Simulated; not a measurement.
# Nd2Si4Pt4, PBE: a self-consistent calculation at fixed positions

Program: an electronic-structure code (development build), plane waves with its own PAW datasets. The cell is a known structure type with other elements put in, at an estimated volume. It was generated, and needn't be a real material.

## Input

Lengths are in Å, energies in eV and positions fractional. Keys for the starting density, mixing and convergence are left out.

```yaml
crystal:
  lattice:
    - [0.0, 4.24082668, 0.0]
    - [8.48165336, 0.0, 0.0]
    - [2.12041334, 2.12041334, -5.02648643]
  atoms:
    - { symbol: Nd, position: [0.0, 0.0, 0.0], spin: 3.0 }
    - { symbol: Nd, position: [0.0, 0.5, 0.0], spin: 3.0 }
    - { symbol: Si, position: [0.375, 0.1875, 0.25] }
    - { symbol: Si, position: [0.375, 0.6875, 0.25] }
    - { symbol: Si, position: [0.625, 0.3125, 0.75] }
    - { symbol: Si, position: [0.625, 0.8125, 0.75] }
    - { symbol: Pt, position: [0.75, 0.125, 0.5] }
    - { symbol: Pt, position: [0.75, 0.625, 0.5] }
    - { symbol: Pt, position: [0.25, 0.375, 0.5] }
    - { symbol: Pt, position: [0.25, 0.875, 0.5] }
kpoints:
  mp_grid: { grid: [5, 3, 4], shift: [0.5, 0.5, 0.5] }
magnetization:
  spin_polarized: true
scf:
  occupations: { method: fermi_dirac }
hamiltonian:
  pseudopotentials: { kind: paw }
  xc: pbe
basis:
  ecutwfc: 420
```

## Result

- Free energy: -67307.2674 eV per cell, -6730.7267 eV per atom (its zero depends on the PAW datasets)
- Energy extrapolated to zero smearing: -67307.0994 eV per cell
- Valence electrons: 116
- k-points at the start of the run: 30
- Spin: collinear
- Total spin moment of the cell: about 6.9 μB

Electrons near each atom are the smooth valence density's integral over a sphere (radii in Å: Nd 1.40, Si 1.40, Pt 1.40). The spheres may overlap, only waves up to 11 Å⁻¹ are summed, and the values aren't ionic charges. The spin moments are the program's own, from other spheres that don't overlap.

| Atom | Electrons | Spin moment, μB |
|---|---|---|
| Nd 1 | 11.53 | 3.26 |
| Nd 2 | 11.53 | 3.26 |
| Si 3 | 3.71 | 0.00 |
| Si 4 | 3.71 | 0.00 |
| Si 5 | 3.71 | 0.00 |
| Si 6 | 3.71 | 0.00 |
| Pt 7 | 17.19 | 0.01 |
| Pt 8 | 17.19 | 0.01 |
| Pt 9 | 17.19 | 0.01 |
| Pt 10 | 17.19 | 0.01 |

Long-wave Fourier components of the smooth valence density, as its integral over the cell times exp(-iG·r), in electrons:

| h k l | d, Å | Re | Im |
|---|---|---|---|
| 0 0 1 | 5.027 | -38.8 | 0.00 |
| 0 2 0 | 3.907 | 11.9 | 0.00 |
| 0 2 1 | 3.907 | 11.9 | 0.00 |
| 1 0 0 | 3.907 | 11.9 | 0.00 |
| 1 0 1 | 3.907 | 11.9 | 0.00 |
| 1 2 1 | 2.999 | -26.2 | 0.00 |
| 1 -2 0 | 2.999 | -26.2 | 0.00 |
| 0 2 2 | 2.629 | 12.8 | 0.00 |
| 0 2 -1 | 2.629 | 12.8 | 0.00 |
| 1 0 2 | 2.629 | 12.8 | 0.00 |
| 1 0 -1 | 2.629 | 12.8 | 0.00 |
| 1 2 0 | 2.575 | 47.4 | 0.00 |
| 1 2 2 | 2.575 | 47.4 | 0.00 |
| 1 -2 1 | 2.575 | 47.4 | 0.00 |

This state isn't known to be the ground state. An open f shell has many self-consistent states, and a run often ends in a higher one.
